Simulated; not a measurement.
# Zn3S8Cd2Se, PBE: a self-consistent calculation at fixed positions

Program: an electronic-structure code (development build), plane waves with its own PAW datasets. The cell is a crystal's, with a point defect. It was generated, and needn't be a real material.

## Input

Lengths are in Å, energies in eV and positions fractional. Keys for the starting density, mixing and convergence are left out.

```yaml
crystal:
  lattice:
    - [0.105225, 7.121282, -0.036256]
    - [6.401272, -3.462754, 0.122684]
    - [1.87756, 0.058861, -5.72057]
  atoms:
    - { symbol: Zn, position: [0.276421, 0.01182, 0.973547] }
    - { symbol: Zn, position: [0.75586, 0.023035, 0.976797] }
    - { symbol: S, position: [0.085972, 0.140576, 0.096281] }
    - { symbol: S, position: [0.940601, 0.879129, 0.964927] }
    - { symbol: Zn, position: [0.027392, 0.003729, 0.480293] }
    - { symbol: S, position: [0.289897, 0.132832, 0.561631] }
    - { symbol: S, position: [0.120777, 0.786362, 0.444244] }
    - { symbol: S, position: [0.636561, 0.792618, 0.413459] }
    - { symbol: S, position: [0.854031, 0.182604, 0.6073] }
    - { symbol: Cd, position: [0.745673, 0.46871, 0.327969] }
    - { symbol: Cd, position: [0.358592, 0.596446, 0.665999] }
    - { symbol: S, position: [0.592816, 0.175887, 0.08824] }
    - { symbol: S, position: [0.382333, 0.748362, 0.943956] }
    - { symbol: Se, position: [0.568357, 0.44288, 0.820238] }
kpoints:
  mp_grid: { grid: [3, 3, 3], shift: [0.5, 0.5, 0.5] }
magnetization:
  spin_polarized: false
scf:
  occupations: { method: fermi_dirac }
  lower_state_search: "off"
hamiltonian:
  pseudopotentials: { kind: paw }
  xc: pbe
basis:
  ecutwfc: 420
```

## Result

- Free energy: -39143.1902 eV per cell, -2795.9422 eV per atom (its zero depends on the PAW datasets)
- Energy extrapolated to zero smearing: -39143.0523 eV per cell
- Valence electrons: 140
- k-points at the start of the run: 14
- Spin: not polarised

Electrons near each atom are the smooth valence density's integral over a sphere (radii in Å: Zn 1.40, S 1.32, Cd 1.40, Se 1.40). The spheres may overlap, only waves up to 11 Å⁻¹ are summed, and the values aren't ionic charges.

| Atom | Electrons |
|---|---|
| Zn 1 | 12.01 |
| Zn 2 | 12.27 |
| S 3 | 5.72 |
| S 4 | 5.81 |
| Zn 5 | 12.68 |
| S 6 | 5.76 |
| S 7 | 5.40 |
| S 8 | 5.51 |
| S 9 | 5.35 |
| Cd 10 | 18.51 |
| Cd 11 | 19.34 |
| S 12 | 5.55 |
| S 13 | 5.43 |
| Se 14 | 15.17 |

Long-wave Fourier components of the smooth valence density, as its integral over the cell times exp(-iG·r), in electrons:

| h k l | d, Å | Re | Im |
|---|---|---|---|
| 1 0 0 | 6.233 | -12.5 | 6.39 |
| 0 1 0 | 6.163 | 3.15 | 0.68 |
| 1 -1 0 | 6.098 | 19.1 | -10.3 |
| 0 0 1 | 5.750 | -0.41 | 12.7 |
| 0 1 1 | 5.009 | 14.9 | -15.4 |
| 1 0 1 | 4.608 | 9.76 | -16.8 |
| 1 -1 -1 | 4.503 | 14.9 | -10.6 |
| 1 0 -1 | 3.926 | -30.8 | 21.4 |
| 1 -1 1 | 3.923 | -26.3 | 7.11 |
| 0 1 -1 | 3.694 | 22.8 | -0.14 |
| 1 1 0 | 3.598 | 42.7 | -14.4 |
| 2 -1 0 | 3.559 | 12.2 | -5.45 |
| 1 -2 0 | 3.520 | 19.4 | 8.65 |
| 1 1 1 | 3.495 | -22.9 | 29.3 |

This state isn't known to be the ground state.
